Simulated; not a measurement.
# Yb2Cl2O4H4, a composed functional +U: a self-consistent calculation at fixed positions

Program: an electronic-structure code (development build), plane waves with its own PAW datasets. The cell matches entry 4315698 of the Crystallography Open Database, at 1.005 times its volume per atom.

## Input

Lengths are in Å, energies in eV and positions fractional. Keys for the starting density, mixing and convergence are left out.

```yaml
crystal:
  lattice:
    - [6.182592, 0.0, 0.0]
    - [0.0, 3.531279, 0.0]
    - [-1.738928, 0.0, 6.31616]
  atoms:
    - { symbol: Yb, position: [0.28036, 0.25, 0.10779] }
    - { symbol: Yb, position: [0.71964, 0.75, 0.89221] }
    - { symbol: Cl, position: [0.2279, 0.75, 0.4242] }
    - { symbol: Cl, position: [0.7721, 0.25, 0.5758] }
    - { symbol: O, position: [0.1049, 0.75, 0.9072] }
    - { symbol: O, position: [0.8951, 0.25, 0.0928] }
    - { symbol: H, position: [0.13, 0.75, 0.7655] }
    - { symbol: H, position: [0.87, 0.25, 0.2345] }
    - { symbol: O, position: [0.5411, 0.75, 0.1587] }
    - { symbol: O, position: [0.4589, 0.25, 0.8413] }
    - { symbol: H, position: [0.6459, 0.75, 0.3005] }
    - { symbol: H, position: [0.3541, 0.25, 0.6995] }
kpoints:
  mp_grid: { grid: [3, 5, 3], shift: [0.5, 0.0, 0.0] }
magnetization:
  spin_polarized: false
scf:
  occupations: { method: fermi_dirac, width: 0.1117 }
hamiltonian:
  pseudopotentials: { kind: paw }
  xc: { exchange: slater, correlation: pbe }
  hubbard:
    projectors: all-electron-ortho-atomic
    sites:
      - { species: Yb, l: f, u_eff: 7.1 }
      - { species: O, l: p, u_eff: 6.77 }
basis:
  ecutwfc: 420
```

## Result

- Free energy: -31257.8612 eV per cell, -2604.8218 eV per atom (its zero depends on the PAW datasets)
- Energy extrapolated to zero smearing: -31257.6681 eV per cell
- Valence electrons: 90
- k-points at the start of the run: 15
- Spin: not polarised

Electrons near each atom are the smooth valence density's integral over a sphere (radii in Å: Yb 1.40, Cl 1.28, O 0.95, H 0.66). The spheres may overlap, only waves up to 11 Å⁻¹ are summed, and the values aren't ionic charges.

| Atom | Electrons |
|---|---|
| Yb 1 | 22.02 |
| Yb 2 | 22.02 |
| Cl 3 | 6.10 |
| Cl 4 | 6.10 |
| O 5 | 5.89 |
| O 6 | 5.89 |
| H 7 | 0.99 |
| H 8 | 0.99 |
| O 9 | 5.88 |
| O 10 | 5.88 |
| H 11 | 0.99 |
| H 12 | 0.99 |

Eigenvalues of the Hubbard occupation matrices (for one spin):

- Yb 1 4f: 0.65 1.00 1.00 1.00 1.00 1.00 1.00
- Yb 2 4f: 0.65 1.00 1.00 1.00 1.00 1.00 1.00
- O 5 2p: 0.76 0.89 0.89
- O 6 2p: 0.76 0.89 0.89
- O 9 2p: 0.76 0.88 0.91
- O 10 2p: 0.76 0.88 0.91

Long-wave Fourier components of the smooth valence density, as its integral over the cell times exp(-iG·r), in electrons:

| h k l | d, Å | Re | Im |
|---|---|---|---|
| 0 0 1 | 6.316 | 38.3 | 0.00 |
| 1 0 0 | 5.961 | -8.30 | 0.00 |
| 1 0 -1 | 5.057 | 16.3 | 0.00 |
| 1 0 1 | 3.854 | -24.4 | 0.00 |
| 1 0 -2 | 3.159 | 24.7 | 0.00 |
| 0 0 2 | 3.158 | 9.54 | 0.00 |
| 0 1 1 | 3.082 | -14.8 | 0.00 |
| 0 1 -1 | 3.082 | 14.8 | 0.00 |
| 1 1 0 | 3.038 | -22.1 | 0.00 |
| 1 -1 0 | 3.038 | 22.1 | 0.00 |
| 2 0 -1 | 3.023 | -19.3 | 0.00 |
| 2 0 0 | 2.980 | -26.9 | 0.00 |
| 1 1 -1 | 2.895 | -18.5 | 0.00 |
| 1 -1 -1 | 2.895 | 18.5 | 0.00 |

This state isn't known to be the ground state.
